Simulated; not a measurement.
# O8Mg2Na4Si2, r2SCAN: a self-consistent calculation at fixed positions

Program: an electronic-structure code (development build), plane waves with its own PAW datasets. The cell matches entry 2106243 of the Crystallography Open Database, at 1.000 times its volume per atom.

## Input

Lengths are in Å, energies in eV and positions fractional. Keys for the starting density, mixing and convergence are left out.

```yaml
crystal:
  lattice:
    - [7.015665, 0.0, 0.0]
    - [0.0, 5.48452, 0.0]
    - [0.00275, 0.0, 5.260498]
  atoms:
    - { symbol: O, position: [0.71678, 0.60026, 0.43548] }
    - { symbol: O, position: [0.21678, 0.39974, 0.93548] }
    - { symbol: O, position: [0.27791, 0.71452, 0.31204] }
    - { symbol: O, position: [0.77791, 0.28548, 0.81204] }
    - { symbol: Mg, position: [0.0, 0.18612, 0.0] }
    - { symbol: Mg, position: [0.5, 0.81388, 0.5] }
    - { symbol: O, position: [0.93827, 0.21182, 0.36245] }
    - { symbol: O, position: [0.43827, 0.78818, 0.86245] }
    - { symbol: O, position: [0.55832, 0.15553, 0.42645] }
    - { symbol: O, position: [0.05832, 0.84447, 0.92645] }
    - { symbol: Na, position: [0.49469, 0.18565, 0.98922] }
    - { symbol: Na, position: [0.99469, 0.81435, 0.48922] }
    - { symbol: Na, position: [0.7499, 0.6718, 0.98468] }
    - { symbol: Na, position: [0.2499, 0.3282, 0.48468] }
    - { symbol: Si, position: [0.24768, 0.68748, 0.00561] }
    - { symbol: Si, position: [0.74768, 0.31252, 0.50561] }
kpoints:
  mp_grid: { grid: [3, 4, 4], shift: [0.0, 0.5, 0.5] }
magnetization:
  spin_polarized: false
scf:
  occupations: { method: fermi_dirac }
  lower_state_search: "off"
hamiltonian:
  pseudopotentials: { kind: paw }
  xc: r2scan
basis:
  ecutwfc: 500
```

## Result

- Free energy: -15655.9514 eV per cell, -978.4970 eV per atom (its zero depends on the PAW datasets)
- Energy extrapolated to zero smearing: -15655.9514 eV per cell
- Valence electrons: 112
- k-points at the start of the run: 12
- Spin: not polarised

Electrons near each atom are the smooth valence density's integral over a sphere (radii in Å: O 0.95, Mg 1.40, Na 1.40, Si 1.40). The spheres may overlap, only waves up to 11 Å⁻¹ are summed, and the values aren't ionic charges.

| Atom | Electrons |
|---|---|
| O 1 | 5.88 |
| O 2 | 5.88 |
| O 3 | 5.90 |
| O 4 | 5.90 |
| Mg 5 | 9.94 |
| Mg 6 | 9.94 |
| O 7 | 5.88 |
| O 8 | 5.88 |
| O 9 | 5.88 |
| O 10 | 5.88 |
| Na 11 | 8.46 |
| Na 12 | 8.46 |
| Na 13 | 8.38 |
| Na 14 | 8.38 |
| Si 15 | 7.23 |
| Si 16 | 7.23 |

Long-wave Fourier components of the smooth valence density, as its integral over the cell times exp(-iG·r), in electrons:

| h k l | d, Å | Re | Im |
|---|---|---|---|
| 0 1 0 | 5.484 | 0.92 | 0.00 |
| 1 1 0 | 4.321 | 1.19 | -5.55 |
| 1 -1 0 | 4.321 | -1.19 | 5.55 |
| 1 0 1 | 4.210 | 4.08 | -2.53 |
| 1 0 -1 | 4.208 | 8.86 | 0.49 |
| 0 1 1 | 3.796 | 0.06 | -7.29 |
| 0 1 -1 | 3.796 | -0.06 | -7.29 |
| 2 0 0 | 3.508 | 8.56 | 0.57 |
| 1 1 1 | 3.340 | 3.01 | -2.61 |
| 1 -1 1 | 3.340 | 3.01 | -2.61 |
| 1 1 -1 | 3.338 | 0.65 | -1.10 |
| 1 -1 -1 | 3.338 | 0.65 | -1.10 |
| 2 1 0 | 2.955 | 31.8 | 0.79 |
| 2 -1 0 | 2.955 | 31.8 | 0.79 |

This state isn't known to be the ground state.
